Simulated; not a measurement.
# H2Cl2W2, r2SCAN: a self-consistent calculation at fixed positions

Program: an electronic-structure code (development build), plane waves with its own PAW datasets. The cell is a known structure type with other elements put in, at an estimated volume. It was generated, and needn't be a real material.

## Input

Lengths are in Å, energies in eV and positions fractional. Keys for the starting density, mixing and convergence are left out.

```yaml
crystal:
  lattice:
    - [3.626495, 0.0, 0.0]
    - [0.0, 3.626495, 0.0]
    - [0.0, 0.0, 6.392917]
  atoms:
    - { symbol: H, position: [0.0, 0.5, 0.205] }
    - { symbol: H, position: [0.5, 0.0, 0.795] }
    - { symbol: Cl, position: [0.0, 0.5, 0.65] }
    - { symbol: Cl, position: [0.5, 0.0, 0.35] }
    - { symbol: W, position: [0.5, 0.5, 0.0] }
    - { symbol: W, position: [0.0, 0.0, 0.0] }
kpoints:
  mp_grid: { grid: [5, 5, 3], shift: [0.0, 0.0, 0.5] }
magnetization:
  spin_polarized: false
scf:
  occupations: { method: fermi_dirac }
  lower_state_search: "off"
hamiltonian:
  pseudopotentials: { kind: paw }
  xc: r2scan
basis:
  ecutwfc: 500
```

## Result

- Free energy: -22989.0410 eV per cell, -3831.5068 eV per atom (its zero depends on the PAW datasets)
- Energy extrapolated to zero smearing: -22988.9906 eV per cell
- Valence electrons: 44
- k-points at the start of the run: 12
- Spin: not polarised

Electrons near each atom are the smooth valence density's integral over a sphere (radii in Å: H 0.66, Cl 1.28, W 1.40). The spheres may overlap, only waves up to 11 Å⁻¹ are summed, and the values aren't ionic charges.

| Atom | Electrons |
|---|---|
| H 1 | 0.58 |
| H 2 | 0.58 |
| Cl 3 | 6.18 |
| Cl 4 | 6.18 |
| W 5 | 12.61 |
| W 6 | 12.61 |

Long-wave Fourier components of the smooth valence density, as its integral over the cell times exp(-iG·r), in electrons:

| h k l | d, Å | Re | Im |
|---|---|---|---|
| 0 0 1 | 6.393 | 17.2 | 0.00 |
| 0 0 2 | 3.196 | 12.6 | 0.00 |
| 0 1 1 | 3.154 | 0.00 | -4.75 |
| 0 1 -1 | 3.154 | 0.00 | 4.75 |
| 1 0 1 | 3.154 | 0.00 | 4.75 |
| 1 0 -1 | 3.154 | 0.00 | -4.75 |
| 1 1 0 | 2.564 | 5.32 | 0.00 |
| 1 -1 0 | 2.564 | 5.32 | 0.00 |
| 0 1 2 | 2.398 | 0.00 | 5.04 |
| 0 1 -2 | 2.398 | 0.00 | -5.04 |
| 1 0 2 | 2.398 | 0.00 | -5.04 |
| 1 0 -2 | 2.398 | 0.00 | 5.04 |
| 1 1 1 | 2.380 | 12.9 | 0.00 |
| 1 1 -1 | 2.380 | 12.9 | 0.00 |

This state isn't known to be the ground state.
